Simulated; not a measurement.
# Na4Zr2S6, PBE: a self-consistent calculation at fixed positions

Program: an electronic-structure code (development build), plane waves with its own PAW datasets. The cell is a known structure type with other elements put in, then strained and with its atoms displaced. It was generated, and needn't be a real material.

## Input

Lengths are in Å, energies in eV and positions fractional. Keys for the starting density, mixing and convergence are left out.

```yaml
crystal:
  lattice:
    - [6.432406, -0.082362, -0.071141]
    - [3.287623, -5.630245, -0.114768]
    - [2.244008, -0.118427, -6.724602]
  atoms:
    - { symbol: Na, position: [0.99974, 0.998574, 0.991829] }
    - { symbol: Na, position: [0.154091, 0.682667, 0.49891] }
    - { symbol: Na, position: [0.847891, 0.305503, 0.506298] }
    - { symbol: Zr, position: [0.659327, 0.66329, 0.000879] }
    - { symbol: Zr, position: [0.331424, 0.340161, 0.999785] }
    - { symbol: Na, position: [0.506079, 0.99665, 0.499694] }
    - { symbol: S, position: [0.933108, 0.631939, 0.220394] }
    - { symbol: S, position: [0.434054, 0.638181, 0.774988] }
    - { symbol: S, position: [0.069653, 0.365532, 0.771775] }
    - { symbol: S, position: [0.564945, 0.360735, 0.219714] }
    - { symbol: S, position: [0.279006, 0.003137, 0.220701] }
    - { symbol: S, position: [0.711667, 0.003465, 0.779008] }
kpoints:
  mp_grid: { grid: [4, 3, 3], shift: [0.0, 0.5, 0.5] }
magnetization:
  spin_polarized: false
scf:
  occupations: { method: fermi_dirac }
  lower_state_search: "off"
hamiltonian:
  pseudopotentials: { kind: paw }
  xc: pbe
basis:
  ecutwfc: 420
```

## Result

- Free energy: -19743.0155 eV per cell, -1645.2513 eV per atom (its zero depends on the PAW datasets)
- Energy extrapolated to zero smearing: -19743.0154 eV per cell
- Valence electrons: 96
- k-points at the start of the run: 19
- Spin: not polarised

Electrons near each atom are the smooth valence density's integral over a sphere (radii in Å: Na 1.40, Zr 1.40, S 1.32). The spheres may overlap, only waves up to 11 Å⁻¹ are summed, and the values aren't ionic charges.

| Atom | Electrons |
|---|---|
| Na 1 | 8.41 |
| Na 2 | 8.32 |
| Na 3 | 8.32 |
| Zr 4 | 10.01 |
| Zr 5 | 10.05 |
| Na 6 | 8.30 |
| S 7 | 5.45 |
| S 8 | 5.46 |
| S 9 | 5.43 |
| S 10 | 5.47 |
| S 11 | 5.45 |
| S 12 | 5.46 |

Long-wave Fourier components of the smooth valence density, as its integral over the cell times exp(-iG·r), in electrons:

| h k l | d, Å | Re | Im |
|---|---|---|---|
| 0 0 1 | 6.697 | 9.01 | 0.72 |
| 0 1 0 | 5.586 | -2.95 | -0.16 |
| 1 1 0 | 5.374 | -1.96 | 0.38 |
| 1 0 0 | 5.305 | -2.34 | -0.18 |
| 1 1 1 | 4.991 | -2.20 | 0.21 |
| 1 0 1 | 4.850 | -4.41 | -0.05 |
| 0 1 1 | 4.349 | -2.94 | 0.51 |
| 0 1 -1 | 4.233 | -3.26 | -0.09 |
| 1 0 -1 | 3.698 | -0.15 | -0.66 |
| 1 1 -1 | 3.684 | 0.61 | -0.76 |
| 0 0 2 | 3.349 | 22.7 | -0.29 |
| 1 1 2 | 3.329 | 1.96 | 0.91 |
| 1 0 2 | 3.260 | 2.60 | 0.47 |
| 1 2 0 | 3.197 | -1.68 | -0.69 |

This state isn't known to be the ground state.
